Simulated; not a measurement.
# Fe4P4, r2SCAN: a self-consistent calculation at fixed positions

Program: an electronic-structure code (development build), plane waves with its own PAW datasets. The cell matches entry 1528058 of the Crystallography Open Database, at 1.040 times its volume per atom.

## Input

Lengths are in Å, energies in eV and positions fractional. Keys for the starting density, mixing and convergence are left out.

```yaml
crystal:
  lattice:
    - [5.26042002, 0.0, 0.0]
    - [0.0, 5.86719676, 0.0]
    - [0.0, 0.0, 3.1392339]
  atoms:
    - { symbol: Fe, position: [0.002, 0.2004, 0.25] }
    - { symbol: Fe, position: [0.998, 0.7996, 0.75] }
    - { symbol: Fe, position: [0.498, 0.7004, 0.75] }
    - { symbol: Fe, position: [0.502, 0.2996, 0.25] }
    - { symbol: P, position: [0.1912, 0.5684, 0.296] }
    - { symbol: P, position: [0.8088, 0.4316, 0.796] }
    - { symbol: P, position: [0.3088, 0.0684, 0.796] }
    - { symbol: P, position: [0.6912, 0.9316, 0.296] }
kpoints:
  mp_grid: { grid: [4, 3, 6], shift: [0.5, 0.5, 0.0] }
magnetization:
  spin_polarized: false
scf:
  occupations: { method: gaussian, width: 0.0451 }
  lower_state_search: "off"
hamiltonian:
  pseudopotentials: { kind: paw }
  xc: r2scan
basis:
  ecutwfc: 500
```

## Result

- Free energy: -20982.3807 eV per cell, -2622.7976 eV per atom (its zero depends on the PAW datasets)
- Energy extrapolated to zero smearing: -20982.3731 eV per cell
- Valence electrons: 84
- k-points at the start of the run: 16
- Spin: not polarised

Electrons near each atom are the smooth valence density's integral over a sphere (radii in Å: Fe 1.40, P 1.39). The spheres may overlap, only waves up to 11 Å⁻¹ are summed, and the values aren't ionic charges.

| Atom | Electrons |
|---|---|
| Fe 1 | 16.38 |
| Fe 2 | 16.38 |
| Fe 3 | 16.38 |
| Fe 4 | 16.38 |
| P 5 | 5.04 |
| P 6 | 5.04 |
| P 7 | 5.04 |
| P 8 | 5.04 |

Long-wave Fourier components of the smooth valence density, as its integral over the cell times exp(-iG·r), in electrons:

| h k l | d, Å | Re | Im |
|---|---|---|---|
| 1 1 0 | 3.917 | 12.4 | 0.00 |
| 1 -1 0 | 3.917 | 12.4 | 0.00 |
| 0 2 0 | 2.934 | -32.6 | 0.00 |
| 0 1 1 | 2.768 | -39.4 | -0.79 |
| 0 1 -1 | 2.768 | 39.4 | -0.79 |
| 2 0 0 | 2.630 | 38.6 | 0.00 |
| 1 2 0 | 2.562 | -3.46 | 0.00 |
| 1 -2 0 | 2.562 | 3.46 | 0.00 |
| 1 1 1 | 2.450 | 3.02 | -0.98 |
| 1 1 -1 | 2.450 | -3.02 | -0.98 |
| 1 -1 1 | 2.450 | 3.02 | -0.98 |
| 1 -1 -1 | 2.450 | -3.02 | -0.98 |
| 2 1 0 | 2.400 | 0.13 | 0.00 |
| 2 -1 0 | 2.400 | -0.13 | 0.00 |

This state isn't known to be the ground state.
